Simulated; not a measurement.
# Na2Rh2, r2SCAN +U with spin-orbit coupling: a self-consistent calculation at fixed positions

Program: an electronic-structure code (development build), plane waves with its own PAW datasets. The cell is a known structure type with other elements put in, at an estimated volume. It was generated, and needn't be a real material.

## Input

Lengths are in Å, energies in eV and positions fractional. Keys for the starting density, mixing and convergence are left out.

```yaml
crystal:
  lattice:
    - [3.525041, 0.0, 0.0]
    - [0.0, 3.525041, 0.0]
    - [0.0, 0.0, 6.198003]
  atoms:
    - { symbol: Na, position: [0.0, 0.0, 0.25] }
    - { symbol: Na, position: [0.0, 0.0, 0.75] }
    - { symbol: Rh, position: [0.5, 0.0, 0.0] }
    - { symbol: Rh, position: [0.0, 0.5, 0.5] }
kpoints:
  mp_grid: { grid: [5, 5, 3], shift: [0.5, 0.5, 0.5] }
magnetization:
  noncollinear: true
  spin_orbit: true
scf:
  occupations: { method: fermi_dirac }
hamiltonian:
  pseudopotentials: { kind: paw_fr }
  xc: r2scan
  hubbard:
    projectors: all-electron-ortho-atomic
    sites: [{ species: Rh, l: d, u: 1.9, j: 0.31 }]
basis:
  ecutwfc: 500
```

## Result

- Free energy: -15784.3252 eV per cell, -3946.0813 eV per atom (its zero depends on the PAW datasets)
- Energy extrapolated to zero smearing: -15784.2320 eV per cell
- Valence electrons: 52
- k-points at the start of the run: 12
- Spin: spinor wavefunctions, with every site's spin moment under 0.01 μB

Electrons near each atom are the smooth valence density's integral over a sphere (radii in Å: Na 1.40, Rh 1.40). The spheres may overlap, only waves up to 11 Å⁻¹ are summed, and the values aren't ionic charges.

| Atom | Electrons |
|---|---|
| Na 1 | 9.07 |
| Na 2 | 9.07 |
| Rh 3 | 16.15 |
| Rh 4 | 16.15 |

Eigenvalues of the Hubbard occupation matrices (spin and orbital together):

- Rh 3 4d: 0.77 0.77 0.85 0.85 0.94 0.94 0.96 0.96 0.97 0.97
- Rh 4 4d: 0.77 0.77 0.85 0.85 0.94 0.94 0.96 0.96 0.97 0.97

Long-wave Fourier components of the smooth valence density, as its integral over the cell times exp(-iG·r), in electrons:

| h k l | d, Å | Re | Im |
|---|---|---|---|
| 0 1 0 | 3.525 | 14.2 | 0.00 |
| 1 0 0 | 3.525 | 14.2 | 0.00 |
| 0 0 2 | 3.099 | 8.80 | 0.00 |
| 0 1 1 | 3.064 | 22.0 | 0.00 |
| 0 1 -1 | 3.064 | 22.0 | 0.00 |
| 1 0 1 | 3.064 | -22.0 | 0.00 |
| 1 0 -1 | 3.064 | -22.0 | 0.00 |
| 1 1 0 | 2.493 | -6.00 | 0.00 |
| 1 -1 0 | 2.493 | -6.00 | 0.00 |
| 0 1 2 | 2.328 | -11.6 | 0.00 |
| 0 1 -2 | 2.328 | -11.6 | 0.00 |
| 1 0 2 | 2.328 | -11.6 | 0.00 |
| 1 0 -2 | 2.328 | -11.6 | 0.00 |
| 1 1 2 | 1.942 | -23.4 | 0.00 |

A later search on this cell and these settings reached a state 192 meV per atom lower, so the state above isn't the ground state.
